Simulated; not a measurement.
# Co2Sb2S2, PBE: a self-consistent calculation at fixed positions

Program: an electronic-structure code (development build), plane waves with its own PAW datasets. The cell is strained, with displaced atoms. It was generated, and needn't be a real material.

## Input

Lengths are in Å, energies in eV and positions fractional. Keys for the starting density, mixing and convergence are left out.

```yaml
crystal:
  lattice:
    - [4.90371, 0.077321, -0.029862]
    - [0.092855, 6.25549, -0.088458]
    - [-0.02211, -0.054538, 3.549112]
  atoms:
    - { symbol: Co, position: [0.304159, 0.972318, 0.07119] }
    - { symbol: Co, position: [0.727938, 0.510043, 0.490235] }
    - { symbol: Sb, position: [0.121134, 0.388194, 0.00612] }
    - { symbol: Sb, position: [0.988543, 0.850727, 0.56572] }
    - { symbol: S, position: [0.46016, 0.615371, 0.943682] }
    - { symbol: S, position: [0.523915, 0.113975, 0.478021] }
kpoints:
  mp_grid: { grid: [4, 3, 5], shift: [0.0, 0.5, 0.5] }
magnetization:
  spin_polarized: false
scf:
  occupations: { method: fermi_dirac }
  lower_state_search: "off"
hamiltonian:
  pseudopotentials: { kind: paw }
  xc: pbe
basis:
  ecutwfc: 420
```

## Result

- Free energy: -25025.4252 eV per cell, -4170.9042 eV per atom (its zero depends on the PAW datasets)
- Energy extrapolated to zero smearing: -25025.3676 eV per cell
- Valence electrons: 76
- k-points at the start of the run: 31
- Spin: not polarised

Electrons near each atom are the smooth valence density's integral over a sphere (radii in Å: Co 1.39, Sb 1.40, S 1.32). The spheres may overlap, only waves up to 11 Å⁻¹ are summed, and the values aren't ionic charges.

| Atom | Electrons |
|---|---|
| Co 1 | 17.24 |
| Co 2 | 16.82 |
| Sb 3 | 13.22 |
| Sb 4 | 13.16 |
| S 5 | 5.65 |
| S 6 | 5.49 |

Long-wave Fourier components of the smooth valence density, as its integral over the cell times exp(-iG·r), in electrons:

| h k l | d, Å | Re | Im |
|---|---|---|---|
| 0 1 0 | 6.251 | -2.34 | 5.81 |
| 1 0 0 | 4.902 | 4.88 | -7.01 |
| 1 1 0 | 3.915 | -5.38 | -17.3 |
| 1 -1 0 | 3.802 | 0.55 | -22.5 |
| 0 0 1 | 3.548 | -0.69 | -2.44 |
| 0 2 0 | 3.126 | 24.4 | 14.9 |
| 0 1 -1 | 3.125 | 11.4 | -4.64 |
| 0 1 1 | 3.047 | 5.53 | -11.2 |
| 1 0 -1 | 2.890 | 1.10 | -34.7 |
| 1 0 1 | 2.858 | -7.95 | -25.4 |
| 1 2 0 | 2.672 | 2.77 | 16.2 |
| 1 1 -1 | 2.666 | -3.37 | -10.5 |
| 1 -1 1 | 2.605 | -13.4 | 23.0 |
| 1 -2 0 | 2.600 | -16.9 | -15.7 |

This state isn't known to be the ground state.
